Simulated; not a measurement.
# Ni3Sb3H9, a composed functional: a self-consistent calculation at fixed positions

Program: an electronic-structure code (development build), plane waves with its own PAW datasets. The cell is a slab in vacuum. It was generated, and needn't be a real material.

## Input

Lengths are in Å, energies in eV and positions fractional. Keys for the starting density, mixing and convergence are left out.

```yaml
crystal:
  lattice:
    - [3.601342, 0.0, 0.0]
    - [-0.126465, 3.5841, 0.0]
    - [0.0, 0.0, 25.63671818]
  atoms:
    - { symbol: Ni, position: [0.978736, 0.970058, 0.39778128] }
    - { symbol: Ni, position: [0.950867, 0.950758, 0.53254242] }
    - { symbol: Ni, position: [0.910822, 0.903326, 0.66547341] }
    - { symbol: Sb, position: [0.503738, 0.487318, 0.3327321] }
    - { symbol: Sb, position: [0.439023, 0.451391, 0.46651039] }
    - { symbol: Sb, position: [0.415862, 0.414839, 0.59903735] }
    - { symbol: H, position: [0.986798, 0.000711, 0.3315557] }
    - { symbol: H, position: [0.963, 0.953168, 0.46413796] }
    - { symbol: H, position: [0.913051, 0.937634, 0.60211794] }
    - { symbol: H, position: [0.473816, 0.969743, 0.39900049] }
    - { symbol: H, position: [0.427243, 0.949528, 0.53164429] }
    - { symbol: H, position: [0.407567, 0.922191, 0.66647233] }
    - { symbol: H, position: [0.977991, 0.473168, 0.3960073] }
    - { symbol: H, position: [0.949295, 0.442187, 0.53304902] }
    - { symbol: H, position: [0.886537, 0.422354, 0.6684443] }
kpoints:
  mp_grid: { grid: [5, 5, 1], shift: [0.0, 0.0, 0.0] }
magnetization:
  spin_polarized: false
scf:
  occupations: { method: fermi_dirac, width: 0.0128 }
  lower_state_search: "off"
hamiltonian:
  pseudopotentials: { kind: paw }
  xc: { exchange: { rpbe: 0.62, b88: 0.38 }, correlation: pbe }
efield:
  axis: 3
  dipole_correction: true
  amplitude: 0.051
basis:
  ecutwfc: 420
```

## Result

- Free energy: -37166.8633 eV per cell, -2477.7909 eV per atom (its zero depends on the PAW datasets)
- Energy extrapolated to zero smearing: -37166.8604 eV per cell
- Valence electrons: 108
- k-points at the start of the run: 13
- Spin: not polarised

Electrons near each atom are the smooth valence density's integral over a sphere (radii in Å: Ni 1.38, Sb 1.40, H 0.66). The spheres may overlap, only waves up to 11 Å⁻¹ are summed, and the values aren't ionic charges.

| Atom | Electrons |
|---|---|
| Ni 1 | 17.91 |
| Ni 2 | 17.87 |
| Ni 3 | 17.62 |
| Sb 4 | 12.90 |
| Sb 5 | 12.95 |
| Sb 6 | 12.89 |
| H 7 | 0.60 |
| H 8 | 0.66 |
| H 9 | 0.67 |
| H 10 | 0.63 |
| H 11 | 0.64 |
| H 12 | 0.63 |
| H 13 | 0.63 |
| H 14 | 0.64 |
| H 15 | 0.63 |

Long-wave Fourier components of the smooth valence density, as its integral over the cell times exp(-iG·r), in electrons:

| h k l | d, Å | Re | Im |
|---|---|---|---|
| 0 0 1 | 25.637 | -81.7 | 1.46 |
| 0 0 2 | 12.818 | 25.1 | -1.08 |
| 0 0 3 | 8.546 | 17.4 | -1.06 |
| 0 0 4 | 6.409 | -21.2 | 2.24 |
| 0 0 5 | 5.127 | -0.11 | 0.87 |
| 0 0 6 | 4.273 | 15.6 | -8.21 |
| 0 0 7 | 3.662 | -10.1 | 14.9 |
| 1 0 0 | 3.599 | 15.0 | 6.19 |
| 0 1 0 | 3.584 | 14.3 | 7.12 |
| 1 0 1 | 3.564 | -16.3 | 7.26 |
| 1 0 -1 | 3.564 | -7.83 | -12.5 |
| 0 1 1 | 3.550 | -16.5 | 6.00 |
| 0 1 -1 | 3.550 | -6.73 | -13.5 |
| 1 0 2 | 3.465 | 8.73 | -10.3 |

This state isn't known to be the ground state.
